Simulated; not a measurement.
# SnMnF5, PBE: a self-consistent calculation at fixed positions

Program: an electronic-structure code (development build), plane waves with its own PAW datasets. The cell is a crystal's, with a point defect. It was generated, and needn't be a real material.

## Input

Lengths are in Å, energies in eV and positions fractional. Keys for the starting density, mixing and convergence are left out.

```yaml
crystal:
  lattice:
    - [2.813511, 4.887904, 0.059041]
    - [-2.603638, 4.766733, -0.022153]
    - [0.000761, -3.199663, 4.608279]
  atoms:
    - { symbol: Sn, position: [0.060565, 0.979379, 0.008389] }
    - { symbol: Mn, position: [0.525176, 0.49144, 0.484535] }
    - { symbol: F, position: [0.383461, 0.808965, 0.172974] }
    - { symbol: F, position: [0.025088, 0.381429, 0.213117] }
    - { symbol: F, position: [0.783908, 0.017342, 0.225006] }
    - { symbol: F, position: [0.958012, 0.548881, 0.715963] }
    - { symbol: F, position: [0.213959, 0.981158, 0.749034] }
kpoints:
  mp_grid: { grid: [4, 4, 4], shift: [0.5, 0.5, 0.0] }
magnetization:
  spin_polarized: false
scf:
  occupations: { method: fermi_dirac }
  lower_state_search: "off"
hamiltonian:
  pseudopotentials: { kind: paw }
  xc: pbe
basis:
  ecutwfc: 420
```

## Result

- Free energy: -13957.1493 eV per cell, -1993.8785 eV per atom (its zero depends on the PAW datasets)
- Energy extrapolated to zero smearing: -13956.9036 eV per cell
- Valence electrons: 64
- k-points at the start of the run: 32
- Spin: not polarised

Electrons near each atom are the smooth valence density's integral over a sphere (radii in Å: Sn 1.40, Mn 1.40, F 0.96). The spheres may overlap, only waves up to 11 Å⁻¹ are summed, and the values aren't ionic charges.

| Atom | Electrons |
|---|---|
| Sn 1 | 13.88 |
| Mn 2 | 13.61 |
| F 3 | 7.02 |
| F 4 | 6.75 |
| F 5 | 6.61 |
| F 6 | 6.61 |
| F 7 | 6.67 |

Long-wave Fourier components of the smooth valence density, as its integral over the cell times exp(-iG·r), in electrons:

| h k l | d, Å | Re | Im |
|---|---|---|---|
| 0 0 1 | 4.619 | 2.17 | -7.22 |
| 1 0 0 | 4.588 | 8.06 | -5.36 |
| 1 1 -1 | 4.546 | -3.49 | 0.68 |
| 0 1 0 | 4.365 | 2.14 | 4.20 |
| 1 1 0 | 3.971 | 15.9 | -12.4 |
| 1 0 -1 | 3.897 | 12.7 | -11.5 |
| 0 1 -1 | 3.892 | 25.4 | 5.61 |
| 1 0 1 | 2.852 | 20.5 | -1.64 |
| 2 1 -1 | 2.819 | 6.24 | -10.3 |
| 1 1 -2 | 2.805 | 25.1 | -0.64 |
| 0 1 1 | 2.745 | 17.2 | 0.36 |
| 1 2 -1 | 2.713 | 3.20 | 1.19 |
| 1 -1 0 | 2.706 | 4.96 | -2.07 |
| 2 1 0 | 2.430 | -24.7 | -2.58 |

This state isn't known to be the ground state.
